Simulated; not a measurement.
# Nb3H3Ge3, a composed functional: a self-consistent calculation at fixed positions

Program: an electronic-structure code (development build), plane waves with its own PAW datasets. The cell is a known structure type with other elements put in, then strained and with its atoms displaced. It was generated, and needn't be a real material.

## Input

Lengths are in Å, energies in eV and positions fractional. Keys for the starting density, mixing and convergence are left out.

```yaml
crystal:
  lattice:
    - [6.171178, -0.129655, -0.120837]
    - [-3.197873, 5.512264, 0.120741]
    - [-0.067089, 0.038672, 3.512962]
  atoms:
    - { symbol: Nb, position: [0.582175, 0.040628, 0.46414] }
    - { symbol: Nb, position: [0.427775, 0.432078, 0.54581] }
    - { symbol: Nb, position: [0.997271, 0.583011, 0.561435] }
    - { symbol: H, position: [0.217517, 0.9514, 0.018305] }
    - { symbol: H, position: [0.732405, 0.752634, 0.096499] }
    - { symbol: H, position: [0.992507, 0.224852, 0.97906] }
    - { symbol: Ge, position: [0.324563, 0.673301, 0.023522] }
    - { symbol: Ge, position: [0.692223, 0.30749, 0.024756] }
    - { symbol: Ge, position: [0.962334, 0.998441, 0.47349] }
kpoints:
  mp_grid: { grid: [4, 4, 5], shift: [0.0, 0.0, 0.5] }
magnetization:
  spin_polarized: false
scf:
  occupations: { method: fermi_dirac }
  lower_state_search: "off"
hamiltonian:
  pseudopotentials: { kind: paw }
  xc: { exchange: { b88: 0.58, rpbe: 0.42 }, correlation: lda }
basis:
  ecutwfc: 420
```

## Result

- Free energy: -26885.6224 eV per cell, -2987.2914 eV per atom (its zero depends on the PAW datasets)
- Energy extrapolated to zero smearing: -26885.5207 eV per cell
- Valence electrons: 84
- k-points at the start of the run: 42
- Spin: not polarised

Electrons near each atom are the smooth valence density's integral over a sphere (radii in Å: Nb 1.40, H 0.66, Ge 1.40). The spheres may overlap, only waves up to 11 Å⁻¹ are summed, and the values aren't ionic charges.

| Atom | Electrons |
|---|---|
| Nb 1 | 11.91 |
| Nb 2 | 11.31 |
| Nb 3 | 11.61 |
| H 4 | 0.55 |
| H 5 | 0.57 |
| H 6 | 0.55 |
| Ge 7 | 13.54 |
| Ge 8 | 14.06 |
| Ge 9 | 13.03 |

Long-wave Fourier components of the smooth valence density, as its integral over the cell times exp(-iG·r), in electrons:

| h k l | d, Å | Re | Im |
|---|---|---|---|
| 1 -1 0 | 5.460 | -12.3 | 2.35 |
| 0 1 0 | 5.443 | -5.25 | -2.02 |
| 1 0 0 | 5.272 | -4.99 | 4.23 |
| 0 0 1 | 3.510 | -10.3 | -1.90 |
| 1 -2 0 | 3.185 | 17.5 | 6.88 |
| 2 -1 0 | 3.082 | 19.5 | -9.42 |
| 1 1 0 | 3.072 | 22.4 | 15.0 |
| 1 -1 -1 | 3.014 | -18.3 | -0.55 |
| 0 1 1 | 2.978 | -12.3 | -5.15 |
| 1 0 -1 | 2.953 | -13.3 | -4.37 |
| 0 1 -1 | 2.922 | -11.1 | 6.64 |
| 1 -1 1 | 2.895 | -13.9 | 1.84 |
| 1 0 1 | 2.892 | -8.56 | -0.57 |
| 2 -2 0 | 2.730 | 20.1 | 7.52 |

This state isn't known to be the ground state.
